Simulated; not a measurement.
# C4Tl2Fe2, r2SCAN: a self-consistent calculation at fixed positions

Program: an electronic-structure code (development build), plane waves with its own PAW datasets. The cell is a known structure type with other elements put in, at an estimated volume. It was generated, and needn't be a real material.

## Input

Lengths are in Å, energies in eV and positions fractional. Keys for the starting density, mixing and convergence are left out.

```yaml
crystal:
  lattice:
    - [0.0, 4.609074, 0.0]
    - [5.025905, -2.304537, 0.0]
    - [2.817697, 0.0, -5.262706]
  atoms:
    - { symbol: C, position: [0.5357, 0.0714, 0.7101] }
    - { symbol: C, position: [0.4643, 0.9286, 0.2899] }
    - { symbol: Tl, position: [0.1752, 0.3504, 0.3686] }
    - { symbol: Tl, position: [0.8248, 0.6496, 0.6314] }
    - { symbol: Fe, position: [0.2493, 0.0, 0.0] }
    - { symbol: Fe, position: [0.7507, 0.0, 0.0] }
    - { symbol: C, position: [0.1783, 0.3566, 0.9093] }
    - { symbol: C, position: [0.8217, 0.6434, 0.0907] }
kpoints:
  mp_grid: { grid: [5, 4, 4], shift: [0.5, 0.0, 0.5] }
magnetization:
  spin_polarized: false
scf:
  occupations: { method: fermi_dirac }
  lower_state_search: "off"
hamiltonian:
  pseudopotentials: { kind: paw }
  xc: r2scan
basis:
  ecutwfc: 500
```

## Result

- Free energy: -32881.5664 eV per cell, -4110.1958 eV per atom (its zero depends on the PAW datasets)
- Energy extrapolated to zero smearing: -32881.4965 eV per cell
- Valence electrons: 74
- k-points at the start of the run: 40
- Spin: not polarised

Electrons near each atom are the smooth valence density's integral over a sphere (radii in Å: C 1.06, Tl 1.40, Fe 1.40). The spheres may overlap, only waves up to 11 Å⁻¹ are summed, and the values aren't ionic charges.

| Atom | Electrons |
|---|---|
| C 1 | 3.43 |
| C 2 | 3.43 |
| Tl 3 | 11.18 |
| Tl 4 | 11.18 |
| Fe 5 | 16.61 |
| Fe 6 | 16.61 |
| C 7 | 3.44 |
| C 8 | 3.44 |

Long-wave Fourier components of the smooth valence density, as its integral over the cell times exp(-iG·r), in electrons:

| h k l | d, Å | Re | Im |
|---|---|---|---|
| 0 0 1 | 5.263 | 18.3 | 0.00 |
| 0 1 1 | 4.635 | 24.1 | 0.00 |
| 0 1 0 | 4.431 | 17.6 | 0.00 |
| 1 0 0 | 4.089 | 5.00 | 0.00 |
| 1 -1 0 | 4.089 | 5.00 | 0.00 |
| 1 0 1 | 3.635 | -10.9 | 0.00 |
| 1 -1 -1 | 3.635 | -10.9 | 0.00 |
| 0 1 2 | 2.957 | 31.9 | 0.00 |
| 1 0 -1 | 2.934 | 6.22 | 0.00 |
| 1 -1 1 | 2.934 | 6.22 | 0.00 |
| 0 1 -1 | 2.800 | 27.9 | 0.00 |
| 1 1 1 | 2.701 | 4.40 | 0.00 |
| 1 -2 -1 | 2.701 | 4.39 | 0.00 |
| 0 0 2 | 2.631 | 18.4 | 0.00 |

This state isn't known to be the ground state.
